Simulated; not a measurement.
# F8Ag2Na2, r2SCAN with spin-orbit coupling: a self-consistent calculation at fixed positions

Program: an electronic-structure code (development build), plane waves with its own PAW datasets. The cell is strained, with displaced atoms. It was generated, and needn't be a real material.

## Input

Lengths are in Å, energies in eV and positions fractional. Keys for the starting density, mixing and convergence are left out.

```yaml
crystal:
  lattice:
    - [0.108567, 5.495298, 0.021301]
    - [5.407324, 0.108567, 0.004023]
    - [2.754111, 2.781631, -5.173696]
  atoms:
    - { symbol: F, position: [0.80618, 0.305746, 0.72918] }
    - { symbol: F, position: [0.28397, 0.465654, 0.759498] }
    - { symbol: F, position: [0.464341, 0.956287, 0.740631] }
    - { symbol: F, position: [0.959549, 0.801015, 0.74078] }
    - { symbol: F, position: [0.704154, 0.548035, 0.240945] }
    - { symbol: F, position: [0.186803, 0.700222, 0.267701] }
    - { symbol: F, position: [0.046718, 0.208595, 0.238502] }
    - { symbol: F, position: [0.536774, 0.049644, 0.260959] }
    - { symbol: Ag, position: [0.500309, 0.013335, 0.979959] }
    - { symbol: Ag, position: [0.996974, 0.503845, 0.984663] }
    - { symbol: Na, position: [0.24243, 0.244341, 0.507212] }
    - { symbol: Na, position: [0.740326, 0.760253, 0.502361] }
kpoints:
  mp_grid: { grid: [4, 4, 4], shift: [0.5, 0.0, 0.0] }
magnetization:
  noncollinear: true
  spin_orbit: true
scf:
  occupations: { method: fermi_dirac }
hamiltonian:
  pseudopotentials: { kind: paw_fr }
  xc: r2scan
basis:
  ecutwfc: 500
```

## Result

- Free energy: -24645.3333 eV per cell, -2053.7778 eV per atom (its zero depends on the PAW datasets)
- Energy extrapolated to zero smearing: -24645.3330 eV per cell
- Valence electrons: 112
- k-points at the start of the run: 32
- Spin: spinor wavefunctions, with every site's spin moment under 0.01 μB

Electrons near each atom are the smooth valence density's integral over a sphere (radii in Å: F 0.96, Ag 1.40, Na 1.40). The spheres may overlap, only waves up to 11 Å⁻¹ are summed, and the values aren't ionic charges.

| Atom | Electrons |
|---|---|
| F 1 | 6.73 |
| F 2 | 6.88 |
| F 3 | 6.78 |
| F 4 | 6.81 |
| F 5 | 6.76 |
| F 6 | 6.68 |
| F 7 | 6.76 |
| F 8 | 6.69 |
| Ag 9 | 18.62 |
| Ag 10 | 19.69 |
| Na 11 | 8.33 |
| Na 12 | 8.34 |

Long-wave Fourier components of the smooth valence density, as the integral over the cell of the density times exp(-iG·r), in electrons:

| h k l | d, Å | Re | Im |
|---|---|---|---|
| 0 0 1 | 5.186 | 14.6 | 3.87 |
| 1 0 0 | 4.869 | 1.30 | 0.13 |
| 1 0 1 | 4.838 | 0.45 | -0.23 |
| 0 1 0 | 4.795 | 0.09 | -0.65 |
| 0 1 1 | 4.790 | -2.16 | -1.00 |
| 1 1 1 | 3.931 | -25.2 | -1.93 |
| 1 -1 0 | 3.777 | -25.7 | -0.93 |
| 1 1 0 | 3.143 | -40.1 | 0.87 |
| 1 1 2 | 3.123 | -41.3 | -4.74 |
| 1 -1 -1 | 3.060 | -34.6 | 1.30 |
| 1 -1 1 | 3.047 | -37.1 | -4.81 |
| 1 0 -1 | 2.936 | 0.08 | 0.05 |
| 1 0 2 | 2.916 | 1.80 | -1.69 |
| 0 1 -1 | 2.914 | -1.34 | -1.70 |

This state isn't known to be the ground state.
